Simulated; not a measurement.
# O6NiSr2Mo, r2SCAN: a self-consistent calculation at fixed positions

Program: an electronic-structure code (development build), plane waves with its own PAW datasets. The cell is strained, with displaced atoms. It was generated, and needn't be a real material.

## Input

Lengths are in Å, energies in eV and positions fractional. Keys for the starting density, mixing and convergence are left out.

```yaml
crystal:
  lattice:
    - [-0.047697, 4.089188, 3.968177]
    - [3.804392, 0.083043, 3.837437]
    - [3.815305, 3.96936, 0.07213]
  atoms:
    - { symbol: O, position: [0.772343, 0.215477, 0.278224] }
    - { symbol: O, position: [0.241744, 0.71878, 0.271445] }
    - { symbol: O, position: [0.248028, 0.74078, 0.77699] }
    - { symbol: O, position: [0.745514, 0.269751, 0.753377] }
    - { symbol: O, position: [0.235963, 0.241009, 0.746509] }
    - { symbol: O, position: [0.734325, 0.74334, 0.288992] }
    - { symbol: Ni, position: [0.510988, 0.49468, 0.501667] }
    - { symbol: Sr, position: [0.247372, 0.259558, 0.238996] }
    - { symbol: Sr, position: [0.728772, 0.76406, 0.741032] }
    - { symbol: Mo, position: [0.992706, 0.000421, 0.005321] }
kpoints:
  mp_grid: { grid: [4, 4, 4], shift: [0.5, 0.5, 0.5] }
magnetization:
  spin_polarized: false
scf:
  occupations: { method: fermi_dirac, width: 0.1396 }
  lower_state_search: "off"
hamiltonian:
  pseudopotentials: { kind: paw }
  xc: r2scan
total_charge: -1
basis:
  ecutwfc: 500
```

## Result

- Free energy: -21329.3310 eV per cell, -2132.9331 eV per atom (its zero depends on the PAW datasets)
- Energy extrapolated to zero smearing: -21329.1330 eV per cell
- Valence electrons: 89
- k-points at the start of the run: 32
- Spin: not polarised

Electrons near each atom are the smooth valence density's integral over a sphere (radii in Å: O 0.95, Ni 1.38, Sr 1.40, Mo 1.40). The spheres may overlap, only waves up to 11 Å⁻¹ are summed, and the values aren't ionic charges.

| Atom | Electrons |
|---|---|
| O 1 | 5.84 |
| O 2 | 5.76 |
| O 3 | 5.83 |
| O 4 | 5.79 |
| O 5 | 5.82 |
| O 6 | 5.82 |
| Ni 7 | 18.57 |
| Sr 8 | 8.09 |
| Sr 9 | 8.13 |
| Mo 10 | 13.85 |

Long-wave Fourier components of the smooth valence density, as its integral over the cell times exp(-iG·r), in electrons:

| h k l | d, Å | Re | Im |
|---|---|---|---|
| 1 0 0 | 4.610 | -5.16 | 1.43 |
| 1 1 1 | 4.534 | -2.08 | 0.88 |
| 0 0 1 | 4.429 | -7.38 | 0.00 |
| 0 1 0 | 4.410 | -5.99 | -0.44 |
| 1 0 1 | 3.984 | 22.4 | -5.02 |
| 1 1 0 | 3.863 | 22.5 | -0.05 |
| 0 1 1 | 3.833 | 22.5 | -0.56 |
| 2 1 1 | 2.847 | 20.1 | -2.77 |
| 1 -1 0 | 2.774 | 19.9 | 2.34 |
| 1 1 2 | 2.750 | 19.5 | 2.52 |
| 1 0 -1 | 2.741 | 19.8 | -1.78 |
| 0 1 -1 | 2.704 | 19.1 | -0.06 |
| 1 2 1 | 2.701 | 19.1 | -0.90 |
| 2 0 1 | 2.431 | -3.00 | 2.02 |

This state isn't known to be the ground state.
